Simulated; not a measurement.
# Pt3Hf, revPBE: a self-consistent calculation at fixed positions

Program: an electronic-structure code (development build), plane waves with its own PAW datasets. The cell is a known structure type with other elements put in, at an estimated volume. It was generated, and needn't be a real material.

## Input

Lengths are in Å, energies in eV and positions fractional. Keys for the starting density, mixing and convergence are left out.

```yaml
crystal:
  lattice:
    - [4.024283, 0.0, 0.0]
    - [0.0, 4.024283, 0.0]
    - [0.0, 0.0, 4.024283]
  atoms:
    - { symbol: Pt, position: [0.0, 0.5, 0.5] }
    - { symbol: Pt, position: [0.5, 0.0, 0.5] }
    - { symbol: Pt, position: [0.5, 0.5, 0.0] }
    - { symbol: Hf, position: [0.0, 0.0, 0.0] }
kpoints:
  mp_grid: { grid: [5, 5, 5], shift: [0.0, 0.0, 0.0] }
magnetization:
  spin_polarized: false
scf:
  occupations: { method: fermi_dirac, width: 0.0259 }
  lower_state_search: "off"
hamiltonian:
  pseudopotentials: { kind: paw }
  xc: revpbe
basis:
  ecutwfc: 420
```

## Result

- Free energy: -53332.8834 eV per cell, -13333.2208 eV per atom (its zero depends on the PAW datasets)
- Energy extrapolated to zero smearing: -53332.8826 eV per cell
- Valence electrons: 80
- k-points at the start of the run: 10
- Spin: not polarised

Electrons near each atom are the smooth valence density's integral over a sphere (radii in Å: Pt 1.40, Hf 1.40). The spheres may overlap, only waves up to 11 Å⁻¹ are summed, and the values aren't ionic charges.

| Atom | Electrons |
|---|---|
| Pt 1 | 17.11 |
| Pt 2 | 17.11 |
| Pt 3 | 17.11 |
| Hf 4 | 24.04 |

Long-wave Fourier components of the smooth valence density, as its integral over the cell times exp(-iG·r), in electrons:

| h k l | d, Å | Re | Im |
|---|---|---|---|
| 0 0 1 | 4.024 | 6.85 | 0.00 |
| 0 1 0 | 4.024 | 6.85 | 0.00 |
| 1 0 0 | 4.024 | 6.85 | 0.00 |
| 0 1 1 | 2.846 | 6.41 | 0.00 |
| 0 1 -1 | 2.846 | 6.41 | 0.00 |
| 1 0 1 | 2.846 | 6.41 | 0.00 |
| 1 0 -1 | 2.846 | 6.41 | 0.00 |
| 1 1 0 | 2.846 | 6.41 | 0.00 |
| 1 -1 0 | 2.846 | 6.41 | 0.00 |
| 1 1 1 | 2.323 | 38.3 | 0.00 |
| 1 1 -1 | 2.323 | 38.3 | 0.00 |
| 1 -1 1 | 2.323 | 38.3 | 0.00 |
| 1 -1 -1 | 2.323 | 38.3 | 0.00 |
| 0 0 2 | 2.012 | 31.4 | 0.00 |

This state isn't known to be the ground state.
